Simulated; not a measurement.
# O6Bi2Ag2, PBE: a self-consistent calculation at fixed positions

Program: an electronic-structure code (development build), plane waves with its own PAW datasets. The cell is strained, with displaced atoms. It was generated, and needn't be a real material.

## Input

Lengths are in Å, energies in eV and positions fractional. Keys for the starting density, mixing and convergence are left out.

```yaml
crystal:
  lattice:
    - [5.736773, 0.00073, 0.007056]
    - [-2.867754, 4.900284, -0.071814]
    - [0.006298, -3.342195, 5.606549]
  atoms:
    - { symbol: O, position: [0.535606, 0.503244, 0.787209] }
    - { symbol: O, position: [0.302574, 0.825366, 0.773553] }
    - { symbol: O, position: [0.927867, 0.256092, 0.789962] }
    - { symbol: O, position: [0.475995, 0.52814, 0.224489] }
    - { symbol: O, position: [0.687762, 0.14764, 0.212695] }
    - { symbol: O, position: [0.050818, 0.741697, 0.206194] }
    - { symbol: Bi, position: [0.363736, 0.686616, 0.029966] }
    - { symbol: Bi, position: [0.649927, 0.297765, 0.961832] }
    - { symbol: Ag, position: [0.146156, 0.278136, 0.404282] }
    - { symbol: Ag, position: [0.870093, 0.751786, 0.591885] }
kpoints:
  mp_grid: { grid: [4, 4, 3], shift: [0.5, 0.5, 0.0] }
magnetization:
  spin_polarized: false
scf:
  occupations: { method: fermi_dirac }
  lower_state_search: "off"
hamiltonian:
  pseudopotentials: { kind: paw }
  xc: pbe
basis:
  ecutwfc: 420
```

## Result

- Free energy: -43368.9584 eV per cell, -4336.8958 eV per atom (its zero depends on the PAW datasets)
- Energy extrapolated to zero smearing: -43368.9331 eV per cell
- Valence electrons: 104
- k-points at the start of the run: 24
- Spin: not polarised

Electrons near each atom are the smooth valence density's integral over a sphere (radii in Å: O 0.95, Bi 1.40, Ag 1.40). The spheres may overlap, only waves up to 11 Å⁻¹ are summed, and the values aren't ionic charges.

| Atom | Electrons |
|---|---|
| O 1 | 5.62 |
| O 2 | 5.60 |
| O 3 | 5.64 |
| O 4 | 5.59 |
| O 5 | 5.65 |
| O 6 | 5.57 |
| Bi 7 | 13.15 |
| Bi 8 | 13.07 |
| Ag 9 | 17.77 |
| Ag 10 | 17.77 |

Long-wave Fourier components of the smooth valence density, as its integral over the cell times exp(-iG·r), in electrons:

| h k l | d, Å | Re | Im |
|---|---|---|---|
| 0 0 1 | 5.559 | 2.70 | 0.30 |
| 0 1 -1 | 4.736 | 4.54 | -1.69 |
| 1 0 0 | 4.731 | 2.47 | 0.48 |
| 1 -1 0 | 4.725 | 6.30 | 2.95 |
| 1 -1 1 | 4.287 | -18.3 | -0.51 |
| 1 0 -1 | 4.280 | -16.7 | 1.33 |
| 0 1 0 | 4.175 | -14.7 | 1.40 |
| 0 1 -2 | 3.219 | -34.4 | 2.89 |
| 1 0 1 | 3.171 | -34.7 | 1.94 |
| 1 -1 -1 | 3.164 | -34.0 | 1.12 |
| 2 -1 0 | 2.868 | 26.3 | -3.20 |
| 1 1 -1 | 2.839 | 26.5 | -5.01 |
| 1 -2 1 | 2.838 | 28.6 | 2.16 |
| 1 -1 2 | 2.787 | -10.1 | -0.31 |

This state isn't known to be the ground state.
